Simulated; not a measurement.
# Fe2Ru2Ce2, r2SCAN: a self-consistent calculation at fixed positions

Program: an electronic-structure code (development build), plane waves with its own PAW datasets. The cell is a known structure type with other elements put in, then strained and with its atoms displaced. It was generated, and needn't be a real material.

## Input

Lengths are in Å, energies in eV and positions fractional. Keys for the starting density, mixing and convergence are left out.

```yaml
crystal:
  lattice:
    - [2.116051, 3.4905, -0.013105]
    - [-2.281504, 3.586025, 0.035011]
    - [-0.08561, 0.022504, 7.373063]
  atoms:
    - { symbol: Fe, position: [0.33189, 0.366354, 0.250613] }
    - { symbol: Fe, position: [0.647495, 0.676126, 0.753058] }
    - { symbol: Ru, position: [0.335262, 0.384379, 0.771898] }
    - { symbol: Ru, position: [0.708201, 0.621663, 0.257012] }
    - { symbol: Ce, position: [0.003207, 0.971668, 0.996882] }
    - { symbol: Ce, position: [0.978692, 0.006549, 0.539216] }
kpoints:
  mp_grid: { grid: [5, 5, 3], shift: [0.0, 0.0, 0.5] }
magnetization:
  spin_polarized: false
scf:
  occupations: { method: cold, width: 0.243 }
  lower_state_search: standard
hamiltonian:
  pseudopotentials: { kind: paw }
  xc: r2scan
basis:
  ecutwfc: 500
```

## Result

- Free energy: -33930.0364 eV per cell, -5655.0061 eV per atom (its zero depends on the PAW datasets)
- Energy extrapolated to zero smearing: -33930.0290 eV per cell
- Valence electrons: 88
- k-points at the start of the run: 38
- Spin: not polarised

Electrons near each atom are the smooth valence density's integral over a sphere (radii in Å: Fe 1.40, Ru 1.40, Ce 1.40). The spheres may overlap, only waves up to 11 Å⁻¹ are summed, and the values aren't ionic charges.

| Atom | Electrons |
|---|---|
| Fe 1 | 15.98 |
| Fe 2 | 16.20 |
| Ru 3 | 15.47 |
| Ru 4 | 15.27 |
| Ce 5 | 9.43 |
| Ce 6 | 9.39 |

Long-wave Fourier components of the smooth valence density, as its integral over the cell times exp(-iG·r), in electrons:

| h k l | d, Å | Re | Im |
|---|---|---|---|
| 0 0 1 | 7.372 | 1.90 | 2.53 |
| 0 1 0 | 3.809 | -18.8 | 3.17 |
| 0 0 2 | 3.686 | -36.1 | 1.97 |
| 1 0 0 | 3.659 | -10.5 | 1.00 |
| 1 1 0 | 3.536 | -5.45 | 3.30 |
| 0 1 1 | 3.415 | -6.34 | 4.12 |
| 0 1 -1 | 3.354 | 4.88 | -3.76 |
| 1 0 -1 | 3.298 | 0.76 | 0.30 |
| 1 0 1 | 3.257 | -1.86 | -4.77 |
| 1 1 1 | 3.195 | 2.83 | 4.68 |
| 1 1 -1 | 3.181 | -2.88 | -0.92 |
| 0 1 2 | 2.679 | 31.6 | -5.60 |
| 0 1 -2 | 2.620 | 29.6 | 2.46 |
| 1 0 -2 | 2.617 | 22.9 | 3.08 |

This state isn't known to be the ground state.
